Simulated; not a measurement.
# KIr3O8, a composed functional: a self-consistent calculation at fixed positions

Program: an electronic-structure code (development build), plane waves with its own PAW datasets. The cell is a crystal's, with a point defect. It was generated, and needn't be a real material.

## Input

Lengths are in Å, energies in eV and positions fractional. Keys for the starting density, mixing and convergence are left out.

```yaml
crystal:
  lattice:
    - [0.015588, -0.027071, 3.122987]
    - [4.692665, -5.054414, 1.629548]
    - [4.938767, 5.316104, -1.579814]
  atoms:
    - { symbol: K, position: [0.544248, 0.991905, 0.99613] }
    - { symbol: Ir, position: [0.208775, 0.201633, 0.53314] }
    - { symbol: Ir, position: [0.830056, 0.82106, 0.49446] }
    - { symbol: Ir, position: [0.605231, 0.509217, 0.814585] }
    - { symbol: O, position: [0.569046, 0.290769, 0.397997] }
    - { symbol: O, position: [0.849252, 0.601359, 0.279116] }
    - { symbol: O, position: [0.456035, 0.709347, 0.603488] }
    - { symbol: O, position: [0.144395, 0.413555, 0.68756] }
    - { symbol: O, position: [0.805539, 0.038484, 0.629747] }
    - { symbol: O, position: [0.856782, 0.366842, 0.040018] }
    - { symbol: O, position: [0.191848, 0.950892, 0.322876] }
    - { symbol: O, position: [0.169584, 0.653067, 0.9676] }
kpoints:
  mp_grid: { grid: [6, 3, 3], shift: [0.5, 0.0, 0.5] }
magnetization:
  spin_polarized: false
scf:
  occupations: { method: fermi_dirac }
  lower_state_search: "off"
hamiltonian:
  pseudopotentials: { kind: paw }
  xc: { exchange: slater, correlation: vwn5 }
basis:
  ecutwfc: 420
```

## Result

- Free energy: -40914.7650 eV per cell, -3409.5637 eV per atom (its zero depends on the PAW datasets)
- Energy extrapolated to zero smearing: -40914.6282 eV per cell
- Valence electrons: 108
- k-points at the start of the run: 27
- Spin: not polarised

Electrons near each atom are the smooth valence density's integral over a sphere (radii in Å: K 1.40, Ir 1.40, O 0.95). The spheres may overlap, only waves up to 11 Å⁻¹ are summed, and the values aren't ionic charges.

| Atom | Electrons |
|---|---|
| K 1 | 7.82 |
| Ir 2 | 16.80 |
| Ir 3 | 16.80 |
| Ir 4 | 16.60 |
| O 5 | 5.57 |
| O 6 | 5.26 |
| O 7 | 5.72 |
| O 8 | 6.01 |
| O 9 | 5.91 |
| O 10 | 5.36 |
| O 11 | 5.50 |
| O 12 | 5.49 |

Long-wave Fourier components of the smooth valence density, as its integral over the cell times exp(-iG·r), in electrons:

| h k l | d, Å | Re | Im |
|---|---|---|---|
| 0 0 1 | 7.233 | -23.7 | 15.0 |
| 0 1 0 | 6.863 | -4.78 | 1.75 |
| 0 1 -1 | 5.166 | -18.4 | 14.5 |
| 0 1 1 | 4.811 | -13.4 | -9.63 |
| 0 0 2 | 3.617 | 19.8 | 1.62 |
| 0 2 0 | 3.432 | 1.72 | 2.05 |
| 0 1 -2 | 3.298 | 22.3 | 6.33 |
| 0 2 -1 | 3.190 | 19.6 | -10.4 |
| 0 1 2 | 3.110 | 12.3 | -8.15 |
| 0 2 1 | 3.018 | 24.7 | 5.20 |
| 1 1 -1 | 3.003 | 8.57 | -10.1 |
| 1 1 0 | 2.979 | -6.75 | -2.77 |
| 1 0 0 | 2.975 | -0.45 | 6.62 |
| 1 0 -1 | 2.961 | -6.93 | 10.5 |

This state isn't known to be the ground state.
